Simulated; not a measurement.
# O7Ir2Al2, PBE with spin-orbit coupling: a self-consistent calculation at fixed positions

Program: an electronic-structure code (development build), plane waves with its own PAW datasets. The cell is a known structure type with other elements put in, then strained and with its atoms displaced. It was generated, and needn't be a real material.

## Input

Lengths are in Å, energies in eV and positions fractional. Keys for the starting density, mixing and convergence are left out.

```yaml
crystal:
  lattice:
    - [3.311035, 4.050485, -0.098115]
    - [3.574964, -4.267285, 0.121833]
    - [1.550949, 0.075202, -4.708149]
  atoms:
    - { symbol: O, position: [0.400871, 0.407798, 0.795461] }
    - { symbol: O, position: [0.595153, 0.594549, 0.194793] }
    - { symbol: O, position: [0.370172, 0.068503, 0.284789] }
    - { symbol: O, position: [0.945992, 0.636864, 0.692853] }
    - { symbol: O, position: [0.636341, 0.943578, 0.705191] }
    - { symbol: O, position: [0.060685, 0.367362, 0.291935] }
    - { symbol: Ir, position: [0.319634, 0.677356, 0.500673] }
    - { symbol: Ir, position: [0.674204, 0.304117, 0.503206] }
    - { symbol: Al, position: [0.22494, 0.224102, 0.097537] }
    - { symbol: Al, position: [0.779815, 0.789753, 0.905222] }
    - { symbol: O, position: [0.017766, 0.001144, 0.999784] }
kpoints:
  mp_grid: { grid: [4, 4, 4], shift: [0.0, 0.0, 0.0] }
magnetization:
  noncollinear: true
  spin_orbit: true
scf:
  occupations: { method: fermi_dirac }
hamiltonian:
  pseudopotentials: { kind: paw_fr }
  xc: pbe
basis:
  ecutwfc: 420
```

## Result

- Free energy: -28974.7594 eV per cell, -2634.0690 eV per atom (its zero depends on the PAW datasets)
- Energy extrapolated to zero smearing: -28974.6270 eV per cell
- Valence electrons: 82
- k-points at the start of the run: 36
- Spin: spinor wavefunctions, with every site's spin moment under 0.01 μB

Electrons near each atom are the smooth valence density's integral over a sphere (radii in Å: O 0.95, Ir 1.40, Al 1.40). The spheres may overlap, only waves up to 11 Å⁻¹ are summed, and the values aren't ionic charges.

| Atom | Electrons |
|---|---|
| O 1 | 5.81 |
| O 2 | 5.80 |
| O 3 | 5.70 |
| O 4 | 5.76 |
| O 5 | 5.73 |
| O 6 | 5.79 |
| Ir 7 | 15.78 |
| Ir 8 | 15.73 |
| Al 9 | 6.67 |
| Al 10 | 5.91 |
| O 11 | 5.79 |

Long-wave Fourier components of the smooth valence density, as its integral over the cell times exp(-iG·r), in electrons:

| h k l | d, Å | Re | Im |
|---|---|---|---|
| 0 1 0 | 5.335 | -10.6 | -0.95 |
| 1 0 0 | 4.952 | -11.7 | -1.06 |
| 0 0 1 | 4.709 | -21.1 | 0.12 |
| 1 -1 0 | 4.148 | -5.45 | 0.31 |
| 0 1 1 | 3.994 | 5.31 | 0.39 |
| 1 0 1 | 3.986 | 5.73 | -0.59 |
| 1 1 0 | 3.267 | 11.1 | 1.89 |
| 0 1 -1 | 3.197 | 16.0 | 0.13 |
| 1 -1 1 | 3.197 | 23.5 | -1.08 |
| 1 1 1 | 3.190 | -27.4 | -2.02 |
| 1 -1 -1 | 3.035 | 23.1 | -0.55 |
| 1 0 -1 | 3.031 | 15.3 | -0.55 |
| 0 2 0 | 2.667 | -0.41 | -1.88 |
| 1 -2 0 | 2.620 | 10.1 | -2.16 |

This state isn't known to be the ground state.
